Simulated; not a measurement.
# Nd12O12Cl12, a composed functional: a self-consistent calculation at fixed positions

Program: an electronic-structure code (development build), plane waves with its own PAW datasets. The cell is a slab in vacuum. It was generated, and needn't be a real material.

## Input

Lengths are in Å, energies in eV and positions fractional. Keys for the starting density, mixing and convergence are left out.

```yaml
crystal:
  lattice:
    - [3.964395, 0.0, 0.0]
    - [0.303754, -4.329096, 0.0]
    - [0.0, 0.0, 55.05573029]
  atoms:
    - { symbol: Nd, position: [0.451807, 0.000486, 0.21914061] }
    - { symbol: Nd, position: [0.412793, 0.974748, 0.33812465] }
    - { symbol: Nd, position: [0.33751, 0.97543, 0.46011844] }
    - { symbol: Nd, position: [0.273573, 0.962037, 0.58212674] }
    - { symbol: Nd, position: [0.206428, 0.937789, 0.70203122] }
    - { symbol: Nd, position: [0.153556, 0.939093, 0.82450744] }
    - { symbol: Nd, position: [0.972823, 0.505402, 0.17501649] }
    - { symbol: Nd, position: [0.914928, 0.498848, 0.29582778] }
    - { symbol: Nd, position: [0.849294, 0.488577, 0.41630083] }
    - { symbol: Nd, position: [0.796027, 0.46428, 0.53862924] }
    - { symbol: Nd, position: [0.736945, 0.460141, 0.65986402] }
    - { symbol: Nd, position: [0.686658, 0.447918, 0.77971408] }
    - { symbol: O, position: [0.976922, 0.990364, 0.19735422] }
    - { symbol: O, position: [0.917073, 0.984076, 0.31826708] }
    - { symbol: O, position: [0.862132, 0.995582, 0.43895051] }
    - { symbol: O, position: [0.812857, 0.960358, 0.55934648] }
    - { symbol: O, position: [0.727024, 0.944962, 0.67997006] }
    - { symbol: O, position: [0.672205, 0.946934, 0.80101532] }
    - { symbol: O, position: [0.460007, 0.509632, 0.19672398] }
    - { symbol: O, position: [0.408285, 0.495549, 0.31864704] }
    - { symbol: O, position: [0.338336, 0.469672, 0.4379521] }
    - { symbol: O, position: [0.300879, 0.46543, 0.55939908] }
    - { symbol: O, position: [0.236376, 0.457176, 0.68017047] }
    - { symbol: O, position: [0.171181, 0.45227, 0.80264488] }
    - { symbol: Cl, position: [0.50407, 0.999701, 0.15438902] }
    - { symbol: Cl, position: [0.441384, 0.0009, 0.27393711] }
    - { symbol: Cl, position: [0.37459, 0.987318, 0.39565522] }
    - { symbol: Cl, position: [0.302858, 0.970018, 0.5155733] }
    - { symbol: Cl, position: [0.263066, 0.960308, 0.63776659] }
    - { symbol: Cl, position: [0.196749, 0.950925, 0.75782976] }
    - { symbol: Cl, position: [0.955015, 0.497661, 0.23955679] }
    - { symbol: Cl, position: [0.899054, 0.465859, 0.36040889] }
    - { symbol: Cl, position: [0.827848, 0.491582, 0.4827908] }
    - { symbol: Cl, position: [0.781096, 0.474476, 0.6040818] }
    - { symbol: Cl, position: [0.70525, 0.459305, 0.72232316] }
    - { symbol: Cl, position: [0.656641, 0.453247, 0.84561099] }
kpoints:
  mp_grid: { grid: [5, 4, 1], shift: [0.5, 0.0, 0.0] }
magnetization:
  spin_polarized: false
scf:
  occupations: { method: fermi_dirac }
  lower_state_search: "off"
hamiltonian:
  pseudopotentials: { kind: paw }
  xc: { exchange: rpbe, correlation: none }
efield:
  axis: 3
  dipole_correction: true
  amplitude: 0.151
basis:
  ecutwfc: 420
```

## Result

- Free energy: -106571.0939 eV per cell, -2960.3082 eV per atom (its zero depends on the PAW datasets)
- Energy extrapolated to zero smearing: -106568.2888 eV per cell
- Valence electrons: 324
- k-points at the start of the run: 11
- Spin: not polarised

Electrons near each atom are the smooth valence density's integral over a sphere (radii in Å: Nd 1.40, O 0.95, Cl 1.28). The spheres may overlap, only waves up to 11 Å⁻¹ are summed, and the values aren't ionic charges.

| Atom | Electrons |
|---|---|
| Nd 1 | 11.49 |
| Nd 2 | 11.54 |
| Nd 3 | 11.49 |
| Nd 4 | 11.48 |
| Nd 5 | 11.50 |
| Nd 6 | 11.44 |
| Nd 7 | 11.48 |
| Nd 8 | 11.48 |
| Nd 9 | 11.47 |
| Nd 10 | 11.49 |
| Nd 11 | 11.53 |
| Nd 12 | 11.46 |
| O 13 | 5.69 |
| O 14 | 5.72 |
| O 15 | 5.70 |
| O 16 | 5.70 |
| O 17 | 5.71 |
| O 18 | 5.67 |
| O 19 | 5.69 |
| O 20 | 5.70 |
| O 21 | 5.69 |
| O 22 | 5.70 |
| O 23 | 5.71 |
| O 24 | 5.68 |
| Cl 25 | 6.23 |
| Cl 26 | 6.29 |
| Cl 27 | 6.28 |
| Cl 28 | 6.28 |
| Cl 29 | 6.29 |
| Cl 30 | 6.28 |
| Cl 31 | 6.29 |
| Cl 32 | 6.28 |
| Cl 33 | 6.28 |
| Cl 34 | 6.28 |
| Cl 35 | 6.29 |
| Cl 36 | 6.23 |

Long-wave Fourier components of the smooth valence density, as its integral over the cell times exp(-iG·r), in electrons:

| h k l | d, Å | Re | Im |
|---|---|---|---|
| 0 0 1 | 55.056 | -108 | -0.68 |
| 0 0 2 | 27.528 | -72.9 | -0.85 |
| 0 0 3 | 18.352 | -25.9 | 0.49 |
| 0 0 4 | 13.764 | 11.6 | 0.99 |
| 0 0 5 | 11.011 | 32.8 | -0.51 |
| 0 0 6 | 9.176 | 34.2 | -0.06 |
| 0 0 7 | 7.865 | 12.0 | 0.99 |
| 0 0 8 | 6.882 | -86.4 | -2.91 |
| 0 0 9 | 6.117 | 35.6 | 2.43 |
| 0 0 10 | 5.506 | 6.05 | -0.45 |
| 0 0 11 | 5.005 | -2.97 | 0.43 |
| 0 0 12 | 4.588 | 3.46 | -0.33 |
| 0 1 0 | 4.329 | -0.89 | 4.29 |
| 0 1 1 | 4.316 | -0.93 | -2.11 |

This state isn't known to be the ground state.
